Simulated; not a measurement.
# BaTbCo2O5, PBEsol: a self-consistent calculation at fixed positions

Program: an electronic-structure code (development build), plane waves with its own PAW datasets. The cell is a known structure type with other elements put in, at an estimated volume. It was generated, and needn't be a real material.

## Input

Lengths are in Å, energies in eV and positions fractional. Keys for the starting density, mixing and convergence are left out.

```yaml
crystal:
  lattice:
    - [3.893017, 0.0, 0.0]
    - [0.0, 3.893017, 0.0]
    - [0.0, 0.0, 7.503886]
  atoms:
    - { symbol: Ba, position: [0.0, 0.0, 0.0], spin: 0.0 }
    - { symbol: Tb, position: [0.0, 0.0, 0.5], spin: 6.0 }
    - { symbol: Co, position: [0.5, 0.5, 0.2593], spin: -3.0 }
    - { symbol: Co, position: [0.5, 0.5, 0.7407], spin: 3.0 }
    - { symbol: O, position: [0.5, 0.5, 0.0], spin: 0.0 }
    - { symbol: O, position: [0.0, 0.5, 0.3122], spin: 0.0 }
    - { symbol: O, position: [0.5, 0.0, 0.3122], spin: 0.0 }
    - { symbol: O, position: [0.0, 0.5, 0.6878], spin: 0.0 }
    - { symbol: O, position: [0.5, 0.0, 0.6878], spin: 0.0 }
kpoints:
  mp_grid: { grid: [5, 5, 3], shift: [0.5, 0.5, 0.5] }
magnetization:
  spin_polarized: true
  magnetic_field: -13.48
scf:
  occupations: { method: fermi_dirac }
hamiltonian:
  pseudopotentials: { kind: paw }
  xc: pbesol
basis:
  ecutwfc: 420
```

## Result

- Free energy: -28695.9739 eV per cell, -3188.4415 eV per atom (its zero depends on the PAW datasets)
- Energy extrapolated to zero smearing: -28695.7443 eV per cell
- Valence electrons: 93
- k-points at the start of the run: 12
- Spin: collinear
- Total spin moment of the cell: about -6.4 μB

Electrons near each atom are the smooth valence density's integral over a sphere (radii in Å: Ba 1.40, Tb 1.40, Co 1.39, O 0.95). The spheres may overlap, only waves up to 11 Å⁻¹ are summed, and the values aren't ionic charges. The spin moments are the program's own, from other spheres that don't overlap.

| Atom | Electrons | Spin moment, μB |
|---|---|---|
| Ba 1 | 7.37 | 0.00 |
| Tb 2 | 16.76 | -5.95 |
| Co 3 | 17.09 | 1.72 |
| Co 4 | 17.09 | -1.89 |
| O 5 | 5.65 | -0.02 |
| O 6 | 5.65 | 0.06 |
| O 7 | 5.65 | 0.06 |
| O 8 | 5.65 | -0.13 |
| O 9 | 5.65 | -0.13 |

Long-wave Fourier components of the smooth valence density, as its integral over the cell times exp(-iG·r), in electrons:

| h k l | d, Å | Re | Im |
|---|---|---|---|
| 0 0 1 | 7.504 | -13.8 | 0.00 |
| 0 1 0 | 3.893 | -14.2 | 0.00 |
| 1 0 0 | 3.893 | -14.2 | 0.00 |
| 0 0 2 | 3.752 | -18.2 | -0.01 |
| 0 1 1 | 3.456 | -11.7 | 0.01 |
| 0 1 -1 | 3.456 | -11.7 | -0.01 |
| 1 0 1 | 3.456 | -11.7 | 0.01 |
| 1 0 -1 | 3.456 | -11.7 | -0.01 |
| 1 1 0 | 2.753 | 24.7 | 0.00 |
| 1 -1 0 | 2.753 | 24.7 | 0.00 |
| 0 1 2 | 2.701 | 32.6 | 0.00 |
| 0 1 -2 | 2.701 | 32.6 | 0.00 |
| 1 0 2 | 2.701 | 32.6 | 0.00 |
| 1 0 -2 | 2.701 | 32.6 | 0.00 |

This state isn't known to be the ground state. An open f shell has many self-consistent states, and a run often ends in a higher one.
